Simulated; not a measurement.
# MoO6CoSr2, r2SCAN +U: a self-consistent calculation at fixed positions

Program: an electronic-structure code (development build), plane waves with its own PAW datasets. The cell is a slab in vacuum. It was generated, and needn't be a real material.

## Input

Lengths are in Å, energies in eV and positions fractional. Keys for the starting density, mixing and convergence are left out.

```yaml
crystal:
  lattice:
    - [5.766793, 0.0, 0.0]
    - [2.880136, 4.805138, 0.0]
    - [0.0, 0.0, 20.0686733]
  atoms:
    - { symbol: Mo, position: [0.141779, 0.111257, 0.47269887], spin: 3.4 }
    - { symbol: O, position: [0.985553, 0.457185, 0.52551593] }
    - { symbol: O, position: [0.472108, 0.955136, 0.52661359] }
    - { symbol: O, position: [0.29106, 0.78883, 0.42400646] }
    - { symbol: O, position: [0.790242, 0.295445, 0.42363012] }
    - { symbol: O, position: [0.294106, 0.292075, 0.42354569] }
    - { symbol: O, position: [0.98689, 0.955524, 0.52595379] }
    - { symbol: Co, position: [0.827178, 0.780515, 0.57645431], spin: -1.0 }
    - { symbol: Sr, position: [0.476475, 0.460779, 0.5244424] }
    - { symbol: Sr, position: [0.802304, 0.788447, 0.42377004] }
kpoints:
  mp_grid: { grid: [4, 4, 1], shift: [0.5, 0.5, 0.0] }
magnetization:
  spin_polarized: true
scf:
  occupations: { method: gaussian, width: 0.0131 }
  lower_state_search: "off"
hamiltonian:
  pseudopotentials: { kind: paw }
  xc: r2scan
  hubbard:
    projectors: all-electron-ortho-atomic
    sites:
      - { species: Co, l: d, u_eff: 1.12 }
      - { species: Mo, l: d, u_eff: 0.98 }
efield:
  axis: 3
  dipole_correction: true
  amplitude: 0.048
basis:
  ecutwfc: 500
```

## Result

- Free energy: -20623.4996 eV per cell, -2062.3500 eV per atom (its zero depends on the PAW datasets)
- Valence electrons: 87
- Spin: collinear
- Total spin moment of the cell: about -3.0 μB

Electrons near each atom are the smooth valence density's integral over a sphere (radii in Å: Mo 1.40, O 0.95, Co 1.39, Sr 1.40). The spheres may overlap, only waves up to 11 Å⁻¹ are summed, and the values aren't ionic charges. The spin moments are the program's own, from other spheres that don't overlap.

| Atom | Electrons | Spin moment, μB |
|---|---|---|
| Mo 1 | 13.73 | 0.00 |
| O 2 | 5.77 | -0.12 |
| O 3 | 5.74 | -0.07 |
| O 4 | 5.70 | -0.02 |
| O 5 | 5.63 | -0.02 |
| O 6 | 5.65 | -0.02 |
| O 7 | 5.80 | -0.07 |
| Co 8 | 16.60 | -2.30 |
| Sr 9 | 8.01 | 0.00 |
| Sr 10 | 7.98 | 0.00 |

Long-wave Fourier components of the smooth valence density, as the integral over the cell of the density times exp(-iG·r), in electrons:

| h k l | d, Å | Re | Im |
|---|---|---|---|
| 0 0 1 | 20.069 | -80.4 | -3.04 |
| 0 0 2 | 10.034 | 62.7 | 4.63 |
| 0 0 3 | 6.690 | -38.6 | -3.91 |
| 0 0 4 | 5.017 | 14.2 | 0.94 |
| 1 0 0 | 4.946 | 12.9 | 5.00 |
| 1 1 0 | 4.943 | -11.2 | -0.08 |
| 0 1 0 | 4.805 | 9.34 | 8.82 |
| 1 0 1 | 4.803 | -18.6 | -1.91 |
| 1 0 -1 | 4.803 | -5.16 | -5.20 |
| 1 1 1 | 4.800 | 4.26 | -3.78 |
| 1 1 -1 | 4.800 | 15.3 | 5.83 |
| 0 1 1 | 4.673 | -16.1 | -7.21 |
| 0 1 -1 | 4.673 | -1.56 | -7.14 |
| 1 0 2 | 4.437 | 21.0 | -3.00 |

This state isn't known to be the ground state.
